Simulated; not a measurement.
# AuCrS2, r2SCAN0: a self-consistent calculation at fixed positions

Program: an electronic-structure code (development build), plane waves with its own PAW datasets. The cell is strained, with displaced atoms. It was generated, and needn't be a real material.

## Input

Lengths are in Å, energies in eV and positions fractional. Keys for the starting density, mixing and convergence are left out.

```yaml
crystal:
  lattice:
    - [1.730607, 2.974902, -0.005173]
    - [-1.692342, 2.95281, -0.012167]
    - [-1.690727, 0.956335, 7.04778]
  atoms:
    - { symbol: Au, position: [0.795181, 0.362991, 0.476961] }
    - { symbol: Cr, position: [0.336327, 0.311239, 0.009098], spin: 3.0 }
    - { symbol: S, position: [0.932274, 0.132022, 0.828962] }
    - { symbol: S, position: [0.730342, 0.587287, 0.183953] }
kpoints:
  mp_grid: { grid: [6, 6, 3], shift: [0, 0, 0] }
magnetization:
  spin_polarized: true
scf:
  occupations: { method: fermi_dirac }
hamiltonian:
  pseudopotentials: { kind: paw }
  xc: r2scan0
basis:
  ecutwfc: 500
```

## Result

- Free energy: -18355.2874 eV per cell, -4588.8218 eV per atom (its zero depends on the PAW datasets)
- Energy extrapolated to zero smearing: -18355.2874 eV per cell
- Valence electrons: 45
- k-points at the start of the run: 56
- Spin: collinear
- Total spin moment of the cell: about 3.0 μB

Electrons near each atom are the smooth valence density's integral over a sphere (radii in Å: Au 1.40, Cr 1.40, S 1.32). The spheres may overlap, only waves up to 11 Å⁻¹ are summed, and the values aren't ionic charges. The spin moments are the program's own, from other spheres that don't overlap.

| Atom | Electrons | Spin moment, μB |
|---|---|---|
| Au 1 | 18.06 | -0.01 |
| Cr 2 | 13.70 | 2.64 |
| S 3 | 5.58 | -0.05 |
| S 4 | 5.99 | -0.04 |

Long-wave Fourier components of the smooth valence density, as its integral over the cell times exp(-iG·r), in electrons:

| h k l | d, Å | Re | Im |
|---|---|---|---|
| 0 0 1 | 7.054 | 0.23 | -3.40 |
| 0 0 2 | 3.527 | 18.9 | 3.02 |
| 1 0 0 | 2.952 | 0.47 | 6.75 |
| 1 1 0 | 2.937 | 2.00 | -5.58 |
| 0 1 1 | 2.917 | 4.96 | 4.43 |
| 1 0 -1 | 2.869 | -9.31 | -19.0 |
| 1 1 1 | 2.849 | -12.9 | 17.4 |
| 0 1 0 | 2.844 | -11.1 | -17.3 |
| 1 0 1 | 2.598 | -4.29 | -14.0 |
| 1 1 -1 | 2.592 | -8.15 | 12.2 |
| 0 1 2 | 2.568 | -5.70 | -14.1 |
| 1 0 -2 | 2.436 | 0.52 | -2.27 |
| 0 1 -1 | 2.426 | 2.70 | -3.88 |
| 1 1 2 | 2.421 | 2.21 | 3.94 |

This state isn't known to be the ground state. A hybrid can settle in a wrong state on a partly filled d or f shell, so these values are doubtful.
